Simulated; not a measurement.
# Ni4Se8, a composed functional: a self-consistent calculation at fixed positions

Program: an electronic-structure code (development build), plane waves with its own PAW datasets. The cell is a known structure type with other elements put in, then strained and with its atoms displaced. It was generated, and needn't be a real material.

## Input

Lengths are in Å, energies in eV and positions fractional. Keys for the starting density, mixing and convergence are left out.

```yaml
crystal:
  lattice:
    - [6.457789, -0.215438, 0.102917]
    - [-0.215438, 6.140995, -0.005996]
    - [0.102917, -0.005996, 5.985874]
  atoms:
    - { symbol: Ni, position: [0.990526, 0.999212, 0.004816] }
    - { symbol: Ni, position: [0.500186, 0.000274, 0.4776] }
    - { symbol: Ni, position: [0.48703, 0.502166, 0.020695] }
    - { symbol: Ni, position: [0.987517, 0.486433, 0.507638] }
    - { symbol: Se, position: [0.620289, 0.617239, 0.609203] }
    - { symbol: Se, position: [0.878198, 0.382166, 0.112043] }
    - { symbol: Se, position: [0.112071, 0.883456, 0.378345] }
    - { symbol: Se, position: [0.387807, 0.109031, 0.863187] }
    - { symbol: Se, position: [0.394135, 0.392913, 0.382459] }
    - { symbol: Se, position: [0.119792, 0.62762, 0.883632] }
    - { symbol: Se, position: [0.864536, 0.113088, 0.619111] }
    - { symbol: Se, position: [0.625013, 0.895785, 0.12692] }
kpoints:
  mp_grid: { grid: [3, 3, 3], shift: [0.0, 0.5, 0.0] }
magnetization:
  spin_polarized: false
scf:
  occupations: { method: gaussian, width: 0.134 }
  lower_state_search: "off"
hamiltonian:
  pseudopotentials: { kind: paw }
  xc: { exchange: { b88: 0.24, slater: 0.76 }, correlation: pbe }
basis:
  ecutwfc: 420
```

## Result

- Free energy: -66094.0137 eV per cell, -5507.8345 eV per atom (its zero depends on the PAW datasets)
- Energy extrapolated to zero smearing: -66093.9775 eV per cell
- Valence electrons: 200
- k-points at the start of the run: 14
- Spin: not polarised

Electrons near each atom are the smooth valence density's integral over a sphere (radii in Å: Ni 1.38, Se 1.40). The spheres may overlap, only waves up to 11 Å⁻¹ are summed, and the values aren't ionic charges.

| Atom | Electrons |
|---|---|
| Ni 1 | 17.48 |
| Ni 2 | 17.56 |
| Ni 3 | 17.44 |
| Ni 4 | 17.43 |
| Se 5 | 14.89 |
| Se 6 | 14.85 |
| Se 7 | 14.83 |
| Se 8 | 14.81 |
| Se 9 | 14.94 |
| Se 10 | 14.85 |
| Se 11 | 14.85 |
| Se 12 | 14.91 |

Long-wave Fourier components of the smooth valence density, as its integral over the cell times exp(-iG·r), in electrons:

| h k l | d, Å | Re | Im |
|---|---|---|---|
| 1 0 0 | 6.444 | -1.63 | 4.45 |
| 0 1 0 | 6.130 | 1.68 | 0.07 |
| 0 0 1 | 5.984 | -1.52 | -4.03 |
| 1 -1 0 | 4.601 | -2.29 | 1.33 |
| 1 0 1 | 4.459 | 3.86 | 1.23 |
| 1 0 -1 | 4.314 | 1.80 | -6.11 |
| 1 1 0 | 4.297 | 3.05 | 2.88 |
| 0 1 -1 | 4.283 | -0.18 | 1.42 |
| 0 1 1 | 4.281 | 1.57 | 1.03 |
| 1 -1 1 | 3.690 | 20.0 | -1.22 |
| 1 -1 -1 | 3.606 | 16.9 | 5.31 |
| 1 1 1 | 3.527 | 21.4 | 1.49 |
| 1 1 -1 | 3.455 | 20.7 | 6.73 |
| 2 0 0 | 3.222 | 62.3 | 5.73 |

This state isn't known to be the ground state.
